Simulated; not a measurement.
# Sm2O2, PBE +U: a self-consistent calculation at fixed positions

Program: an electronic-structure code (development build), plane waves with its own PAW datasets. The cell is a known structure type with other elements put in, at an estimated volume. It was generated, and needn't be a real material.

## Input

Lengths are in Å, energies in eV and positions fractional. Keys for the starting density, mixing and convergence are left out.

```yaml
crystal:
  lattice:
    - [5.14023316, 2.57011658, 2.57011658]
    - [2.57011658, 5.14023316, 2.57011658]
    - [2.57011658, 2.57011658, 5.14023316]
  atoms:
    - { symbol: Sm, position: [0.0, 0.0, 0.0], spin: 6.0 }
    - { symbol: Sm, position: [0.5, 0.5, 0.5], spin: 6.0 }
    - { symbol: O, position: [0.25, 0.25, 0.25] }
    - { symbol: O, position: [0.75, 0.75, 0.75] }
kpoints:
  mp_grid: { grid: [6, 6, 6], shift: [0.5, 0.5, 0.5] }
magnetization:
  spin_polarized: true
scf:
  occupations: { method: fermi_dirac, width: 0.0213 }
hamiltonian:
  pseudopotentials: { kind: paw }
  xc: pbe
  hubbard:
    projectors: all-electron-ortho-atomic
    sites: [{ species: Sm, l: f, u_eff: 4.72 }]
basis:
  ecutwfc: 420
```

## Result

- Free energy: -17628.7741 eV per cell, -4407.1935 eV per atom (its zero depends on the PAW datasets)
- Energy extrapolated to zero smearing: -17628.7737 eV per cell
- Valence electrons: 44
- k-points at the start of the run: 28
- Spin: collinear
- Total spin moment of the cell: about 12.0 μB

Electrons near each atom are the smooth valence density's integral over a sphere (radii in Å: Sm 1.40, O 0.95). The spheres may overlap, only waves up to 11 Å⁻¹ are summed, and the values aren't ionic charges. The spin moments are the program's own, from other spheres that don't overlap.

| Atom | Electrons | Spin moment, μB |
|---|---|---|
| Sm 1 | 13.89 | 5.71 |
| Sm 2 | 13.89 | 5.71 |
| O 3 | 5.62 | -0.08 |
| O 4 | 5.62 | -0.08 |

Long-wave Fourier components of the smooth valence density, as its integral over the cell times exp(-iG·r), in electrons:

| h k l | d, Å | Re | Im |
|---|---|---|---|
| 0 1 1 | 2.968 | 8.55 | 0.00 |
| 1 0 1 | 2.968 | 8.55 | 0.00 |
| 2 2 2 | 2.968 | 8.53 | 0.00 |
| 1 1 0 | 2.968 | 8.55 | 0.00 |
| 1 1 2 | 2.570 | 23.3 | 0.00 |
| 2 1 1 | 2.570 | 23.3 | 0.00 |
| 1 2 1 | 2.570 | 23.3 | 0.00 |
| 1 0 -1 | 1.817 | 13.8 | 0.00 |
| 3 2 3 | 1.817 | 13.9 | 0.00 |
| 0 1 -1 | 1.817 | 13.8 | 0.00 |
| 1 -1 0 | 1.817 | 13.8 | 0.00 |
| 2 3 3 | 1.817 | 13.9 | 0.00 |
| 3 3 2 | 1.817 | 13.9 | 0.00 |
| 1 2 3 | 1.550 | 2.26 | 0.00 |

This state isn't known to be the ground state. An open f shell has many self-consistent states, and a run often ends in a higher one.
